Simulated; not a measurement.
# Cu8Si8Sr4, r2SCAN: a self-consistent calculation at fixed positions

Program: an electronic-structure code (development build), plane waves with its own PAW datasets. The cell is disordered. It was generated, and needn't be a real material.

## Input

Lengths are in Å, energies in eV and positions fractional. Keys for the starting density, mixing and convergence are left out.

```yaml
crystal:
  lattice:
    - [7.428973, -0.006411, 0.27515]
    - [-0.518916, 7.918187, 0.676089]
    - [0.164756, -0.735442, 6.707254]
  atoms:
    - { symbol: Cu, position: [0.314915, 0.179854, 0.245611] }
    - { symbol: Cu, position: [0.851045, 0.159395, 0.010733] }
    - { symbol: Cu, position: [0.516347, 0.176633, 0.913118] }
    - { symbol: Cu, position: [0.295808, 0.702347, 0.975572] }
    - { symbol: Cu, position: [0.176944, 0.062643, 0.914757] }
    - { symbol: Cu, position: [0.689112, 0.470731, 0.781294] }
    - { symbol: Cu, position: [0.095863, 0.390239, 0.124541] }
    - { symbol: Cu, position: [0.496838, 0.271596, 0.552464] }
    - { symbol: Si, position: [0.924467, 0.841706, 0.103439] }
    - { symbol: Si, position: [0.828575, 0.561611, 0.171662] }
    - { symbol: Si, position: [0.293505, 0.44273, 0.762278] }
    - { symbol: Si, position: [0.508636, 0.810763, 0.701333] }
    - { symbol: Si, position: [0.010571, 0.55099, 0.83692] }
    - { symbol: Si, position: [0.191956, 0.882701, 0.27116] }
    - { symbol: Si, position: [0.637789, 0.72556, 0.996485] }
    - { symbol: Si, position: [0.626938, 0.325356, 0.2128] }
    - { symbol: Sr, position: [0.622898, 0.969446, 0.328628] }
    - { symbol: Sr, position: [0.899547, 0.85911, 0.681255] }
    - { symbol: Sr, position: [0.011438, 0.265194, 0.545393] }
    - { symbol: Sr, position: [0.387189, 0.591218, 0.378949] }
kpoints:
  mp_grid: { grid: [3, 3, 3], shift: [0.0, 0.5, 0.5] }
magnetization:
  spin_polarized: false
scf:
  occupations: { method: fermi_dirac }
  lower_state_search: "off"
hamiltonian:
  pseudopotentials: { kind: paw }
  xc: r2scan
basis:
  ecutwfc: 500
```

## Result

- Free energy: -72377.1905 eV per cell, -3618.8595 eV per atom (its zero depends on the PAW datasets)
- Energy extrapolated to zero smearing: -72377.0559 eV per cell
- Valence electrons: 224
- k-points at the start of the run: 14
- Spin: not polarised

Electrons near each atom are the smooth valence density's integral over a sphere (radii in Å: Cu 1.40, Si 1.40, Sr 1.40). The spheres may overlap, only waves up to 11 Å⁻¹ are summed, and the values aren't ionic charges.

| Atom | Electrons |
|---|---|
| Cu 1 | 18.60 |
| Cu 2 | 18.44 |
| Cu 3 | 18.40 |
| Cu 4 | 18.57 |
| Cu 5 | 18.31 |
| Cu 6 | 18.40 |
| Cu 7 | 18.50 |
| Cu 8 | 18.58 |
| Si 9 | 3.54 |
| Si 10 | 3.53 |
| Si 11 | 3.29 |
| Si 12 | 3.27 |
| Si 13 | 3.47 |
| Si 14 | 3.28 |
| Si 15 | 3.62 |
| Si 16 | 3.44 |
| Sr 17 | 8.22 |
| Sr 18 | 8.19 |
| Sr 19 | 8.09 |
| Sr 20 | 8.19 |

Long-wave Fourier components of the smooth valence density, as the integral over the cell of the density times exp(-iG·r), in electrons:

| h k l | d, Å | Re | Im |
|---|---|---|---|
| 0 1 0 | 7.946 | 2.70 | -56.6 |
| 1 0 0 | 7.406 | -18.5 | -19.9 |
| 0 0 1 | 6.735 | 53.2 | 7.71 |
| 1 -1 0 | 5.592 | 1.52 | -15.5 |
| 1 1 0 | 5.259 | 4.15 | 3.37 |
| 0 1 -1 | 5.194 | 17.8 | 0.84 |
| 1 0 1 | 5.138 | -4.16 | -22.1 |
| 0 1 1 | 5.083 | 4.88 | -10.9 |
| 1 0 -1 | 4.841 | 47.0 | -5.36 |
| 1 -1 1 | 4.436 | 10.6 | 15.6 |
| 1 1 1 | 4.203 | 18.4 | 12.2 |
| 1 -1 -1 | 4.180 | -51.7 | 9.13 |
| 1 1 -1 | 4.090 | 7.29 | -50.0 |
| 0 2 0 | 3.973 | -26.0 | -25.9 |

This state isn't known to be the ground state.
